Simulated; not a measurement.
# Cl6Br2Pt, r2SCAN: a self-consistent calculation at fixed positions

Program: an electronic-structure code (development build), plane waves with its own PAW datasets. The cell is a known structure type with other elements put in, then strained and with its atoms displaced. It was generated, and needn't be a real material.

## Input

Lengths are in Å, energies in eV and positions fractional. Keys for the starting density, mixing and convergence are left out.

```yaml
crystal:
  lattice:
    - [4.390813, -0.054067, 0.185063]
    - [-0.616765, 7.236963, 0.07116]
    - [-0.81321, -2.10537, 8.146284]
  atoms:
    - { symbol: Cl, position: [0.456965, 0.011119, 0.280037] }
    - { symbol: Cl, position: [0.557733, 0.003774, 0.727527] }
    - { symbol: Cl, position: [0.258377, 0.312599, 0.060291] }
    - { symbol: Cl, position: [0.775064, 0.656488, 0.942478] }
    - { symbol: Br, position: [0.188801, 0.243934, 0.264905] }
    - { symbol: Br, position: [0.818786, 0.696636, 0.73895] }
    - { symbol: Pt, position: [0.488619, 0.485719, 0.514939] }
    - { symbol: Cl, position: [0.212234, 0.377556, 0.658252] }
    - { symbol: Cl, position: [0.821974, 0.651953, 0.345684] }
kpoints:
  mp_grid: { grid: [4, 3, 3], shift: [0.5, 0.5, 0.5] }
magnetization:
  spin_polarized: false
scf:
  occupations: { method: fermi_dirac }
  lower_state_search: "off"
hamiltonian:
  pseudopotentials: { kind: paw }
  xc: r2scan
basis:
  ecutwfc: 500
```

## Result

- Free energy: -24618.6778 eV per cell, -2735.4086 eV per atom (its zero depends on the PAW datasets)
- Energy extrapolated to zero smearing: -24618.5759 eV per cell
- Valence electrons: 74
- k-points at the start of the run: 18
- Spin: not polarised

Electrons near each atom are the smooth valence density's integral over a sphere (radii in Å: Cl 1.28, Br 1.40, Pt 1.40). The spheres may overlap, only waves up to 11 Å⁻¹ are summed, and the values aren't ionic charges.

| Atom | Electrons |
|---|---|
| Cl 1 | 6.20 |
| Cl 2 | 6.11 |
| Cl 3 | 6.38 |
| Cl 4 | 6.58 |
| Br 5 | 6.54 |
| Br 6 | 6.71 |
| Pt 7 | 17.27 |
| Cl 8 | 6.62 |
| Cl 9 | 6.15 |

Long-wave Fourier components of the smooth valence density, as its integral over the cell times exp(-iG·r), in electrons:

| h k l | d, Å | Re | Im |
|---|---|---|---|
| 0 0 1 | 8.201 | -15.1 | 1.76 |
| 0 1 0 | 7.024 | -19.0 | -2.07 |
| 0 1 -1 | 6.096 | 19.6 | 4.84 |
| 0 1 1 | 4.802 | 6.33 | -3.12 |
| 1 0 0 | 4.361 | -16.2 | -0.92 |
| 0 0 2 | 4.101 | -0.71 | -1.99 |
| 1 0 -1 | 3.980 | 19.0 | 2.59 |
| 0 1 -2 | 3.975 | -10.5 | -4.05 |
| 1 -1 0 | 3.906 | 22.6 | -3.26 |
| 1 0 1 | 3.733 | 6.99 | -0.34 |
| 1 -1 1 | 3.616 | -11.3 | -0.81 |
| 0 2 -1 | 3.547 | -13.4 | -6.68 |
| 1 1 0 | 3.532 | -17.5 | 3.33 |
| 0 2 0 | 3.512 | 8.80 | -1.71 |

This state isn't known to be the ground state.
